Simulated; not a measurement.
# Ba2O7PrCu3, r2SCAN +U: a self-consistent calculation at fixed positions

Program: an electronic-structure code (development build), plane waves with its own PAW datasets. The cell is a known structure type with other elements put in, at an estimated volume. It was generated, and needn't be a real material.

## Input

Lengths are in Å, energies in eV and positions fractional. Keys for the starting density, mixing and convergence are left out.

```yaml
crystal:
  lattice:
    - [3.7787302, 0.0, 0.0]
    - [0.0, 3.86320798, 0.0]
    - [0.0, 0.0, 11.29767703]
  atoms:
    - { symbol: Ba, position: [0.5, 0.5, 0.19257] }
    - { symbol: Ba, position: [0.5, 0.5, 0.80743] }
    - { symbol: O, position: [0.0, 0.5, 0.0] }
    - { symbol: O, position: [0.0, 0.0, 0.16342] }
    - { symbol: O, position: [0.0, 0.0, 0.83658] }
    - { symbol: Pr, position: [0.5, 0.5, 0.5] }
    - { symbol: O, position: [0.5, 0.0, 0.37342] }
    - { symbol: O, position: [0.5, 0.0, 0.62658] }
    - { symbol: Cu, position: [0.0, 0.0, 0.0] }
    - { symbol: Cu, position: [0.0, 0.0, 0.34259] }
    - { symbol: Cu, position: [0.0, 0.0, 0.65741] }
    - { symbol: O, position: [0.0, 0.5, 0.37305] }
    - { symbol: O, position: [0.0, 0.5, 0.62695] }
kpoints:
  mp_grid: { grid: [5, 5, 2], shift: [0.0, 0.5, 0.0] }
magnetization:
  spin_polarized: false
scf:
  occupations: { method: gaussian, width: 0.0186 }
hamiltonian:
  pseudopotentials: { kind: paw }
  xc: r2scan
  hubbard:
    projectors: atomic
    sites:
      - { species: Cu, l: d, u_eff: 5.37 }
      - { species: Pr, l: f, u_eff: 5.03 }
basis:
  ecutwfc: 500
```

## Result

- Free energy: -42753.0011 eV per cell, -3288.6924 eV per atom (its zero depends on the PAW datasets)
- Energy extrapolated to zero smearing: -42753.0003 eV per cell
- Valence electrons: 132
- k-points at the start of the run: 26 (the crystal's symmetry wasn't imposed)
- Spin: not polarised

Electrons near each atom are the smooth valence density's integral over a sphere (radii in Å: Ba 1.40, O 0.95, Pr 1.40, Cu 1.40). The spheres may overlap, only waves up to 11 Å⁻¹ are summed, and the values aren't ionic charges.

| Atom | Electrons |
|---|---|
| Ba 1 | 7.45 |
| Ba 2 | 7.45 |
| O 3 | 5.62 |
| O 4 | 5.70 |
| O 5 | 5.70 |
| Pr 6 | 10.53 |
| O 7 | 5.76 |
| O 8 | 5.76 |
| Cu 9 | 19.45 |
| Cu 10 | 19.43 |
| Cu 11 | 19.43 |
| O 12 | 5.76 |
| O 13 | 5.76 |

Eigenvalues of the Hubbard occupation matrices (for one spin):

- Pr 6 4f: 0.01 0.02 0.02 0.02 0.03 0.07 0.93
- Cu 9 3d: 0.80 0.98 1.00 1.00 1.00
- Cu 10 3d: 0.85 0.97 0.99 0.99 1.00
- Cu 11 3d: 0.85 0.97 0.99 0.99 1.00

Long-wave Fourier components of the smooth valence density, as its integral over the cell times exp(-iG·r), in electrons:

| h k l | d, Å | Re | Im |
|---|---|---|---|
| 0 0 1 | 11.298 | -11.9 | 0.00 |
| 0 0 2 | 5.649 | 2.55 | 0.00 |
| 0 1 0 | 3.863 | 35.1 | 0.00 |
| 1 0 0 | 3.779 | 45.6 | 0.00 |
| 0 0 3 | 3.766 | 40.5 | 0.00 |
| 0 1 1 | 3.655 | 2.31 | 0.00 |
| 0 1 -1 | 3.655 | 2.31 | 0.00 |
| 1 0 1 | 3.584 | 12.4 | 0.00 |
| 1 0 -1 | 3.584 | 12.4 | 0.00 |
| 0 1 2 | 3.189 | -6.32 | 0.00 |
| 0 1 -2 | 3.189 | -6.32 | 0.00 |
| 1 0 2 | 3.141 | 2.96 | 0.00 |
| 1 0 -2 | 3.141 | 2.98 | 0.00 |
| 0 0 4 | 2.824 | -17.5 | 0.00 |

This state isn't known to be the ground state.
